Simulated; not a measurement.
# CdTi3N, HSE06: a self-consistent calculation at fixed positions

Program: an electronic-structure code (development build), plane waves with its own PAW datasets. The cell is a known structure type with other elements put in, at an estimated volume. It was generated, and needn't be a real material.

## Input

Lengths are in Å, energies in eV and positions fractional. Keys for the starting density, mixing and convergence are left out.

```yaml
crystal:
  lattice:
    - [4.065517, 0.0, 0.0]
    - [0.0, 4.065517, 0.0]
    - [0.0, 0.0, 4.065517]
  atoms:
    - { symbol: Cd, position: [0.0, 0.0, 0.0] }
    - { symbol: Ti, position: [0.0, 0.5, 0.5], spin: 1.0 }
    - { symbol: Ti, position: [0.5, 0.0, 0.5], spin: 1.0 }
    - { symbol: Ti, position: [0.5, 0.5, 0.0], spin: -1.0 }
    - { symbol: "N", position: [0.5, 0.5, 0.5] }
kpoints:
  mp_grid: { grid: [5, 5, 5], shift: [0, 0, 0] }
magnetization:
  spin_polarized: true
scf:
  occupations: { method: cold, width: 0.2999 }
hamiltonian:
  pseudopotentials: { kind: paw }
  xc: hse06
basis:
  ecutwfc: 420
```

## Result

- Free energy: -16142.9670 eV per cell, -3228.5934 eV per atom (its zero depends on the PAW datasets)
- Energy extrapolated to zero smearing: -16142.9771 eV per cell
- Valence electrons: 61
- k-points at the start of the run: 18
- Spin: collinear
- Total spin moment of the cell: about 1.2 μB

Electrons near each atom are the smooth valence density's integral over a sphere (radii in Å: Cd 1.40, Ti 1.40, N 1.02). The spheres may overlap, only waves up to 11 Å⁻¹ are summed, and the values aren't ionic charges. The spin moments are the program's own, from other spheres that don't overlap.

| Atom | Electrons | Spin moment, μB |
|---|---|---|
| Cd 1 | 19.22 | -0.02 |
| Ti 2 | 11.34 | 0.25 |
| Ti 3 | 11.34 | 0.25 |
| Ti 4 | 11.34 | 0.26 |
| N 5 | 5.22 | -0.04 |

Long-wave Fourier components of the smooth valence density, as its integral over the cell times exp(-iG·r), in electrons:

| h k l | d, Å | Re | Im |
|---|---|---|---|
| 0 0 1 | 4.066 | 2.98 | 0.00 |
| 0 1 0 | 4.066 | 2.98 | 0.00 |
| 1 0 0 | 4.066 | 2.98 | 0.00 |
| 0 1 1 | 2.875 | 9.36 | 0.00 |
| 0 1 -1 | 2.875 | 9.36 | 0.00 |
| 1 0 1 | 2.875 | 9.36 | 0.00 |
| 1 0 -1 | 2.875 | 9.36 | 0.00 |
| 1 1 0 | 2.875 | 9.36 | 0.00 |
| 1 -1 0 | 2.875 | 9.36 | 0.00 |
| 1 1 1 | 2.347 | 25.5 | 0.00 |
| 1 1 -1 | 2.347 | 25.5 | 0.00 |
| 1 -1 1 | 2.347 | 25.5 | 0.00 |
| 1 -1 -1 | 2.347 | 25.5 | 0.00 |
| 0 0 2 | 2.033 | 26.2 | 0.00 |

This state isn't known to be the ground state. A hybrid can settle in a wrong state on a partly filled d or f shell, so these values are doubtful.
